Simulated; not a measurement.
# BaAg2S2, PBE: a self-consistent calculation at fixed positions

Program: an electronic-structure code (development build), plane waves with its own PAW datasets. The cell is strained, with displaced atoms. It was generated, and needn't be a real material.

## Input

Lengths are in Å, energies in eV and positions fractional. Keys for the starting density, mixing and convergence are left out.

```yaml
crystal:
  lattice:
    - [4.488578, -0.030398, 0.003209]
    - [-2.270615, 3.891051, -0.011929]
    - [0.005263, -0.019555, 7.346265]
  atoms:
    - { symbol: Ba, position: [0.998138, 0.994184, 0.011585] }
    - { symbol: Ag, position: [0.323655, 0.648702, 0.625003] }
    - { symbol: Ag, position: [0.633018, 0.32444, 0.365296] }
    - { symbol: S, position: [0.310482, 0.665964, 0.259828] }
    - { symbol: S, position: [0.644384, 0.31316, 0.759795] }
kpoints:
  mp_grid: { grid: [5, 5, 3], shift: [0.0, 0.0, 0.5] }
magnetization:
  spin_polarized: false
scf:
  occupations: { method: fermi_dirac }
  lower_state_search: "off"
hamiltonian:
  pseudopotentials: { kind: paw }
  xc: pbe
basis:
  ecutwfc: 420
```

## Result

- Free energy: -22939.1384 eV per cell, -4587.8277 eV per atom (its zero depends on the PAW datasets)
- Energy extrapolated to zero smearing: -22939.1382 eV per cell
- Valence electrons: 60
- k-points at the start of the run: 38
- Spin: not polarised

Electrons near each atom are the smooth valence density's integral over a sphere (radii in Å: Ba 1.40, Ag 1.40, S 1.32). The spheres may overlap, only waves up to 11 Å⁻¹ are summed, and the values aren't ionic charges.

| Atom | Electrons |
|---|---|
| Ba 1 | 7.37 |
| Ag 2 | 17.91 |
| Ag 3 | 17.93 |
| S 4 | 5.29 |
| S 5 | 5.25 |

Long-wave Fourier components of the smooth valence density, as the integral over the cell of the density times exp(-iG·r), in electrons:

| h k l | d, Å | Re | Im |
|---|---|---|---|
| 0 0 1 | 7.346 | -16.1 | -1.29 |
| 1 -1 0 | 3.907 | -11.1 | -1.09 |
| 0 1 0 | 3.876 | -13.7 | -1.35 |
| 1 0 0 | 3.861 | -15.1 | -2.70 |
| 0 0 2 | 3.673 | -4.16 | 0.06 |
| 1 -1 1 | 3.455 | -0.94 | -1.24 |
| 1 -1 -1 | 3.444 | 24.9 | -0.01 |
| 0 1 -1 | 3.435 | 25.4 | 1.17 |
| 0 1 1 | 3.420 | 2.88 | -0.97 |
| 1 0 -1 | 3.420 | 3.80 | 0.88 |
| 1 0 1 | 3.416 | 25.4 | 3.80 |
| 1 -1 2 | 2.681 | 26.7 | 1.88 |
| 0 1 -2 | 2.673 | -14.5 | 0.39 |
| 1 -1 -2 | 2.671 | -15.6 | 0.97 |

This state isn't known to be the ground state.
